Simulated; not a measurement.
# O4Sr2Rh, a composed functional: a self-consistent calculation at fixed positions

Program: an electronic-structure code (development build), plane waves with its own PAW datasets. The cell is a known structure type with other elements put in, then strained and with its atoms displaced. It was generated, and needn't be a real material.

## Input

Lengths are in Å, energies in eV and positions fractional. Keys for the starting density, mixing and convergence are left out.

```yaml
crystal:
  lattice:
    - [-0.025906, 3.910081, -0.032212]
    - [4.039543, -0.025906, 0.017725]
    - [1.979312, 1.992078, -5.984765]
  atoms:
    - { symbol: O, position: [0.139198, 0.145614, 0.705691] }
    - { symbol: O, position: [0.855378, 0.859132, 0.316558] }
    - { symbol: Sr, position: [0.344197, 0.365163, 0.280042] }
    - { symbol: Sr, position: [0.635601, 0.636207, 0.721614] }
    - { symbol: O, position: [0.980679, 0.527935, 0.989173] }
    - { symbol: O, position: [0.494196, 0.993872, 0.004278] }
    - { symbol: Rh, position: [0.987346, 0.007604, 0.991053] }
kpoints:
  mp_grid: { grid: [5, 5, 3], shift: [0.0, 0.5, 0.0] }
magnetization:
  spin_polarized: false
scf:
  occupations: { method: fermi_dirac, width: 0.0899 }
  lower_state_search: "off"
hamiltonian:
  pseudopotentials: { kind: paw }
  xc: { exchange: r2scan, correlation: pbe }
basis:
  ecutwfc: 500
```

## Result

- Free energy: -15802.5543 eV per cell, -2257.5078 eV per atom (its zero depends on the PAW datasets)
- Energy extrapolated to zero smearing: -15802.4803 eV per cell
- Valence electrons: 61
- k-points at the start of the run: 38
- Spin: not polarised

Electrons near each atom are the smooth valence density's integral over a sphere (radii in Å: O 0.95, Sr 1.40, Rh 1.40). The spheres may overlap, only waves up to 11 Å⁻¹ are summed, and the values aren't ionic charges.

| Atom | Electrons |
|---|---|
| O 1 | 5.88 |
| O 2 | 5.72 |
| Sr 3 | 8.07 |
| Sr 4 | 8.13 |
| O 5 | 5.79 |
| O 6 | 5.83 |
| Rh 7 | 17.59 |

Long-wave Fourier components of the smooth valence density, as the integral over the cell of the density times exp(-iG·r), in electrons:

| h k l | d, Å | Re | Im |
|---|---|---|---|
| 0 0 1 | 5.977 | 19.3 | 1.29 |
| 0 1 0 | 3.837 | 11.0 | 0.51 |
| 0 1 1 | 3.816 | 10.3 | 0.25 |
| 1 0 1 | 3.734 | 9.45 | 1.78 |
| 1 0 0 | 3.698 | 11.4 | 1.10 |
| 0 0 2 | 2.988 | 3.76 | 2.63 |
| 0 1 -1 | 2.849 | 9.18 | -0.13 |
| 1 -1 0 | 2.828 | 18.8 | 0.87 |
| 0 1 2 | 2.824 | 9.06 | 1.96 |
| 1 0 2 | 2.814 | 8.37 | 4.53 |
| 1 1 1 | 2.791 | 18.3 | 0.47 |
| 1 0 -1 | 2.768 | 9.06 | 0.00 |
| 1 -1 1 | 2.574 | -2.68 | 0.39 |
| 1 -1 -1 | 2.538 | -3.48 | -0.79 |

This state isn't known to be the ground state.
